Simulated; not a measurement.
# PrO3Ba, PBEsol +U with spin-orbit coupling: a self-consistent calculation at fixed positions

Program: an electronic-structure code (development build), plane waves with its own PAW datasets. The cell is a known structure type with other elements put in, at an estimated volume, with no exact symmetry. It was generated, and needn't be a real material.

## Input

Lengths are in Å, energies in eV and positions fractional. Keys for the starting density, mixing and convergence are left out.

```yaml
crystal:
  lattice:
    - [4.42982692, 0.0, 0.0]
    - [0.0, 4.42982692, 0.0]
    - [0.0, 0.0, 4.42982692]
  atoms:
    - { symbol: Pr, position: [0.019390813, 0.000983506, 0.972131109] }
    - { symbol: O, position: [0.508231604, 0.99408844, 0.017777801] }
    - { symbol: O, position: [0.002789322, 0.48683441, 0.99303201] }
    - { symbol: O, position: [0.997792896, 0.99445473, 0.480613918] }
    - { symbol: Ba, position: [0.487335762, 0.49551421, 0.491095838] }
kpoints:
  mp_grid: { grid: [4, 4, 4], shift: [0.5, 0.5, 0.5] }
magnetization:
  noncollinear: true
  spin_orbit: true
scf:
  occupations: { method: fermi_dirac }
hamiltonian:
  pseudopotentials: { kind: paw_fr }
  xc: pbesol
  hubbard:
    projectors: all-electron-ortho-atomic
    sites: [{ species: Pr, l: f, u_eff: 7.47 }]
    double_counting: amf
basis:
  ecutwfc: 420
```

## Result

- Free energy: -14407.9209 eV per cell, -2881.5842 eV per atom (its zero depends on the PAW datasets)
- Energy extrapolated to zero smearing: -14407.8757 eV per cell
- Valence electrons: 41
- k-points at the start of the run: 32
- Spin: spinor wavefunctions, with every site's spin moment under 0.01 μB

Electrons near each atom are the smooth valence density's integral over a sphere (radii in Å: Pr 1.40, O 0.95, Ba 1.40). The spheres may overlap, only waves up to 11 Å⁻¹ are summed, and the values aren't ionic charges.

| Atom | Electrons |
|---|---|
| Pr 1 | 10.86 |
| O 2 | 5.61 |
| O 3 | 5.60 |
| O 4 | 5.60 |
| Ba 5 | 7.29 |

Eigenvalues of the Hubbard occupation matrices (spin and orbital together):

- Pr 1 4f: 0.01 0.01 0.02 0.02 0.02 0.02 0.03 0.03 0.05 0.05 0.06 0.06 0.93 0.93

Long-wave Fourier components of the smooth valence density, as its integral over the cell times exp(-iG·r), in electrons:

| h k l | d, Å | Re | Im |
|---|---|---|---|
| 0 0 1 | 4.430 | 8.03 | 0.13 |
| 0 1 0 | 4.430 | 8.16 | -0.27 |
| 1 0 0 | 4.430 | 8.07 | -1.24 |
| 0 1 1 | 3.132 | 5.03 | -0.34 |
| 0 1 -1 | 3.132 | 4.91 | -0.28 |
| 1 0 1 | 3.132 | 5.07 | 1.08 |
| 1 0 -1 | 3.132 | 4.78 | -1.76 |
| 1 1 0 | 3.132 | 4.95 | -0.39 |
| 1 -1 0 | 3.132 | 5.02 | 0.28 |
| 1 1 1 | 2.558 | -9.85 | -0.79 |
| 1 1 -1 | 2.558 | -10.2 | -1.64 |
| 1 -1 1 | 2.558 | -9.88 | 0.63 |
| 1 -1 -1 | 2.558 | -10.1 | -0.22 |
| 0 0 2 | 2.215 | 14.6 | 1.68 |

A later search on this cell and these settings reached a lower state, so the state above isn't the ground state. An open f shell has many self-consistent states, and a run often ends in a higher one.
